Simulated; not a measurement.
# Lu2Sb2Al, a composed functional: a self-consistent calculation at fixed positions

Program: an electronic-structure code (development build), plane waves with its own PAW datasets. The cell is a known structure type with other elements put in, at an estimated volume. It was generated, and needn't be a real material.

## Input

Lengths are in Å, energies in eV and positions fractional. Keys for the starting density, mixing and convergence are left out.

```yaml
crystal:
  lattice:
    - [0.0, 0.0, 4.296977]
    - [4.51929, -3.040425, 2.148489]
    - [4.51929, 3.040425, -2.148489]
  atoms:
    - { symbol: Lu, position: [0.5, 0.71113, 0.71113] }
    - { symbol: Lu, position: [0.5, 0.28887, 0.28887] }
    - { symbol: Sb, position: [0.7893, 0.7107, 0.2893] }
    - { symbol: Sb, position: [0.2107, 0.2893, 0.7107] }
    - { symbol: Al, position: [0.0, 0.0, 0.0] }
kpoints:
  mp_grid: { grid: [3, 2, 2], shift: [0, 0, 0] }
magnetization:
  spin_polarized: false
scf:
  occupations: { method: gaussian, width: 0.0723 }
hamiltonian:
  pseudopotentials: { kind: paw }
  xc: { exchange: pbe, correlation: pbe, exx: { coeff: 0.154 } }
basis:
  ecutwfc: 420
```

## Result

The hybrid ran on the mesh above. Its free energy and density were then corrected to a 5×4×4 mesh, by adding the change that a PBE run showed between the two meshes.

- Free energy: -42974.6312 eV per cell, -8594.9262 eV per atom (its zero depends on the PAW datasets)
- Valence electrons: 83
- k-points at the start of the run: 6
- Spin: not polarised

Electrons near each atom are the smooth valence density's integral over a sphere (radii in Å: Lu 1.40, Sb 1.40, Al 1.40). The spheres may overlap, only waves up to 11 Å⁻¹ are summed, and the values aren't ionic charges.

| Atom | Electrons |
|---|---|
| Lu 1 | 22.82 |
| Lu 2 | 22.82 |
| Sb 3 | 13.42 |
| Sb 4 | 13.42 |
| Al 5 | 2.06 |

Long-wave Fourier components of the smooth valence density, as its integral over the cell times exp(-iG·r), in electrons:

| h k l | d, Å | Re | Im |
|---|---|---|---|
| 0 0 1 | 5.045 | -14.5 | 0.00 |
| 0 1 0 | 5.045 | -14.5 | 0.00 |
| 0 1 1 | 4.519 | -11.9 | 0.00 |
| 1 0 -1 | 3.881 | -10.8 | 0.00 |
| 1 1 0 | 3.881 | -10.8 | 0.00 |
| 1 0 0 | 3.509 | -31.4 | 0.00 |
| 1 1 -1 | 3.509 | -31.4 | 0.00 |
| 0 1 -1 | 3.040 | 19.2 | 0.00 |
| 1 0 -2 | 2.772 | 33.1 | 0.00 |
| 1 1 1 | 2.772 | 33.1 | 0.00 |
| 1 2 0 | 2.772 | 33.1 | 0.00 |
| 1 -1 -1 | 2.772 | 33.1 | 0.00 |
| 0 1 2 | 2.700 | 17.6 | 0.00 |
| 0 2 1 | 2.700 | 17.6 | 0.00 |

This state isn't known to be the ground state.
